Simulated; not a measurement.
# Pt4I2, a composed functional: a self-consistent calculation at fixed positions

Program: an electronic-structure code (development build), plane waves with its own PAW datasets. The cell is a known structure type with other elements put in, at an estimated volume. It was generated, and needn't be a real material.

## Input

Lengths are in Å, energies in eV and positions fractional. Keys for the starting density, mixing and convergence are left out.

```yaml
crystal:
  lattice:
    - [0.0, 4.195298, 4.195298]
    - [4.195298, 0.0, 4.195298]
    - [4.195298, 4.195298, 0.0]
  atoms:
    - { symbol: Pt, position: [0.625, 0.625, 0.625] }
    - { symbol: Pt, position: [0.125, 0.625, 0.625] }
    - { symbol: Pt, position: [0.625, 0.625, 0.125] }
    - { symbol: Pt, position: [0.625, 0.125, 0.625] }
    - { symbol: I, position: [0.0, 0.0, 0.0] }
    - { symbol: I, position: [0.25, 0.25, 0.25] }
kpoints:
  mp_grid: { grid: [2, 2, 2], shift: [0, 0, 0] }
magnetization:
  spin_polarized: false
scf:
  occupations: { method: fermi_dirac, width: 0.0389 }
hamiltonian:
  pseudopotentials: { kind: paw }
  xc:
    exchange: pbe
    correlation: pbe
    exx: { coeff: 0.307, omega: 0.322 }
basis:
  ecutwfc: 420
```

## Result

The hybrid ran on the mesh above. Its free energy and density were then corrected to a 4×4×4 mesh, by adding the change that a PBE run showed between the two meshes.

- Free energy: -65132.8963 eV per cell, -10855.4827 eV per atom (its zero depends on the PAW datasets)
- Valence electrons: 106
- k-points at the start of the run: 3
- Spin: not polarised

Electrons near each atom are the smooth valence density's integral over a sphere (radii in Å: Pt 1.40, I 1.40). The spheres may overlap, only waves up to 11 Å⁻¹ are summed, and the values aren't ionic charges.

| Atom | Electrons |
|---|---|
| Pt 1 | 16.64 |
| Pt 2 | 16.64 |
| Pt 3 | 16.64 |
| Pt 4 | 16.64 |
| I 5 | 14.83 |
| I 6 | 14.83 |

Long-wave Fourier components of the smooth valence density, as its integral over the cell times exp(-iG·r), in electrons:

| h k l | d, Å | Re | Im |
|---|---|---|---|
| 0 0 1 | 4.844 | -7.25 | 7.25 |
| 0 1 0 | 4.844 | -7.25 | 7.25 |
| 1 0 0 | 4.844 | -7.25 | 7.25 |
| 1 1 1 | 4.844 | -7.25 | -7.25 |
| 0 1 -1 | 2.966 | 19.8 | 0.00 |
| 1 0 -1 | 2.966 | 19.8 | 0.00 |
| 1 1 2 | 2.966 | 19.8 | 0.00 |
| 1 2 1 | 2.966 | 19.8 | 0.00 |
| 1 -1 0 | 2.966 | 19.8 | 0.00 |
| 2 1 1 | 2.966 | 19.8 | 0.00 |
| 0 1 2 | 2.530 | 21.3 | 21.3 |
| 0 2 1 | 2.530 | 21.3 | 21.3 |
| 1 0 2 | 2.530 | 21.3 | 21.3 |
| 1 2 2 | 2.530 | 21.3 | -21.3 |

This state isn't known to be the ground state.
